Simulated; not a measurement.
# In3Ge3Er3, a composed functional: a self-consistent calculation at fixed positions

Program: an electronic-structure code (development build), plane waves with its own PAW datasets. The cell is a known structure type with other elements put in, then strained and with its atoms displaced. It was generated, and needn't be a real material.

## Input

Lengths are in Å, energies in eV and positions fractional. Keys for the starting density, mixing and convergence are left out.

```yaml
crystal:
  lattice:
    - [7.705166, -0.005318, -0.006338]
    - [-3.857189, 6.634179, -0.006178]
    - [-0.003177, -0.005411, 3.84834]
  atoms:
    - { symbol: In, position: [0.248163, 0.96672, 0.013091] }
    - { symbol: In, position: [0.760498, 0.752787, 0.950864] }
    - { symbol: In, position: [0.007108, 0.24491, 0.035077] }
    - { symbol: Ge, position: [0.983727, 0.013209, 0.497581] }
    - { symbol: Er, position: [0.598948, 0.020498, 0.491442] }
    - { symbol: Er, position: [0.385178, 0.375247, 0.489834] }
    - { symbol: Er, position: [0.016077, 0.586633, 0.531171] }
    - { symbol: Ge, position: [0.347044, 0.667839, 0.00653] }
    - { symbol: Ge, position: [0.684037, 0.33827, 0.053293] }
kpoints:
  mp_grid: { grid: [3, 3, 5], shift: [0.5, 0.0, 0.5] }
magnetization:
  spin_polarized: false
scf:
  occupations: { method: fermi_dirac, width: 0.0268 }
  lower_state_search: standard
hamiltonian:
  pseudopotentials: { kind: paw }
  xc: { exchange: r2scan, correlation: pbesol }
basis:
  ecutwfc: 500
```

## Result

- Free energy: -66113.6475 eV per cell, -7345.9608 eV per atom (its zero depends on the PAW datasets)
- Energy extrapolated to zero smearing: -66113.5593 eV per cell
- Valence electrons: 147
- k-points at the start of the run: 23
- Spin: not polarised

Electrons near each atom are the smooth valence density's integral over a sphere (radii in Å: In 1.40, Ge 1.40, Er 1.40). The spheres may overlap, only waves up to 11 Å⁻¹ are summed, and the values aren't ionic charges.

| Atom | Electrons |
|---|---|
| In 1 | 11.56 |
| In 2 | 11.54 |
| In 3 | 11.71 |
| Ge 4 | 13.27 |
| Er 5 | 20.07 |
| Er 6 | 20.00 |
| Er 7 | 20.02 |
| Ge 8 | 13.06 |
| Ge 9 | 13.07 |

Long-wave Fourier components of the smooth valence density, as its integral over the cell times exp(-iG·r), in electrons:

| h k l | d, Å | Re | Im |
|---|---|---|---|
| 1 -1 0 | 6.667 | -5.82 | 2.64 |
| 1 0 0 | 6.658 | 1.20 | -1.58 |
| 0 1 0 | 6.631 | 0.05 | -4.72 |
| 2 -1 0 | 3.853 | 4.09 | -11.8 |
| 0 0 1 | 3.848 | -12.6 | -2.96 |
| 1 -2 0 | 3.837 | 2.41 | 17.5 |
| 1 1 0 | 3.832 | 1.42 | 18.4 |
| 1 0 -1 | 3.336 | -1.94 | -2.79 |
| 2 -2 0 | 3.333 | 25.5 | 6.23 |
| 1 -1 -1 | 3.333 | -1.77 | -2.38 |
| 1 -1 1 | 3.333 | -0.76 | 0.57 |
| 0 1 -1 | 3.333 | 5.68 | 9.67 |
| 2 0 0 | 3.329 | 13.3 | 1.90 |
| 1 0 1 | 3.328 | -2.63 | 5.68 |

This state isn't known to be the ground state.
